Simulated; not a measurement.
# Li2B2C8N8, PBE: a self-consistent calculation at fixed positions

Program: an electronic-structure code (development build), plane waves with its own PAW datasets. The cell is a slab in vacuum. It was generated, and needn't be a real material.

## Input

Lengths are in Å, energies in eV and positions fractional. Keys for the starting density, mixing and convergence are left out.

```yaml
crystal:
  lattice:
    - [7.707419, 0.0, 0.0]
    - [0.026906, 5.486969, 0.0]
    - [0.0, 0.0, 23.1627788]
  atoms:
    - { symbol: Li, position: [0.40944, 0.494767, 0.36207785] }
    - { symbol: Li, position: [0.907608, 0.478829, 0.52930338] }
    - { symbol: B, position: [0.916484, 0.99442, 0.36048477] }
    - { symbol: B, position: [0.41672, 0.981236, 0.52742026] }
    - { symbol: C, position: [0.919232, 0.824459, 0.41857623] }
    - { symbol: C, position: [0.409365, 0.804729, 0.58270007] }
    - { symbol: C, position: [0.743795, 0.165418, 0.36431014] }
    - { symbol: C, position: [0.244406, 0.141213, 0.52888663] }
    - { symbol: C, position: [0.08061, 0.164037, 0.36319927] }
    - { symbol: C, position: [0.571332, 0.144014, 0.52933576] }
    - { symbol: C, position: [0.410928, 0.827412, 0.47231856] }
    - { symbol: C, position: [0.907462, 0.805749, 0.64120686] }
    - { symbol: "N", position: [0.907454, 0.695185, 0.45934162] }
    - { symbol: "N", position: [0.414743, 0.676466, 0.62440244] }
    - { symbol: "N", position: [0.626209, 0.292702, 0.35879314] }
    - { symbol: "N", position: [0.125873, 0.27538, 0.5299102] }
    - { symbol: "N", position: [0.202488, 0.281106, 0.36294303] }
    - { symbol: "N", position: [0.700813, 0.271433, 0.52938082] }
    - { symbol: "N", position: [0.4176, 0.703234, 0.43265207] }
    - { symbol: "N", position: [0.915806, 0.684242, 0.59972836] }
kpoints:
  mp_grid: { grid: [3, 4, 1], shift: [0.5, 0.0, 0.0] }
magnetization:
  spin_polarized: false
scf:
  occupations: { method: fermi_dirac }
hamiltonian:
  pseudopotentials: { kind: paw }
  xc: pbe
basis:
  ecutwfc: 420
efield:
  axis: 3
  dipole_correction: true
```

## Result

- Free energy: -5794.3038 eV per cell, -289.7152 eV per atom (its zero depends on the PAW datasets)
- Energy extrapolated to zero smearing: -5794.1686 eV per cell
- Valence electrons: 84
- k-points at the start of the run: 7
- Spin: not polarised

Electrons near each atom are the smooth valence density's integral over a sphere (radii in Å: Li 1.40, B 1.15, C 1.06, N 1.02). The spheres may overlap, only waves up to 11 Å⁻¹ are summed, and the values aren't ionic charges.

| Atom | Electrons |
|---|---|
| Li 1 | 3.14 |
| Li 2 | 3.46 |
| B 3 | 3.31 |
| B 4 | 4.18 |
| C 5 | 4.60 |
| C 6 | 4.60 |
| C 7 | 4.74 |
| C 8 | 4.69 |
| C 9 | 4.82 |
| C 10 | 4.59 |
| C 11 | 4.84 |
| C 12 | 4.30 |
| N 13 | 5.19 |
| N 14 | 5.11 |
| N 15 | 5.32 |
| N 16 | 5.25 |
| N 17 | 5.34 |
| N 18 | 5.13 |
| N 19 | 5.35 |
| N 20 | 5.24 |

Long-wave Fourier components of the smooth valence density, as its integral over the cell times exp(-iG·r), in electrons:

| h k l | d, Å | Re | Im |
|---|---|---|---|
| 0 0 1 | 23.163 | -68.9 | -8.05 |
| 0 0 2 | 11.581 | 33.6 | 8.38 |
| 0 0 3 | 7.721 | -0.06 | 0.11 |
| 1 0 0 | 7.707 | -0.26 | -0.07 |
| 1 0 1 | 7.313 | 1.57 | -0.36 |
| 1 0 -1 | 7.313 | 0.38 | 1.58 |
| 1 0 2 | 6.416 | -3.37 | 0.02 |
| 1 0 -2 | 6.416 | -1.48 | -3.32 |
| 0 0 4 | 5.791 | -14.2 | -11.1 |
| 0 1 0 | 5.487 | 2.41 | 0.11 |
| 1 0 3 | 5.455 | 4.24 | 0.18 |
| 1 0 -3 | 5.455 | 2.23 | 3.95 |
| 0 1 1 | 5.339 | -15.0 | -2.64 |
| 0 1 -1 | 5.339 | 10.5 | 0.53 |

This state isn't known to be the ground state.
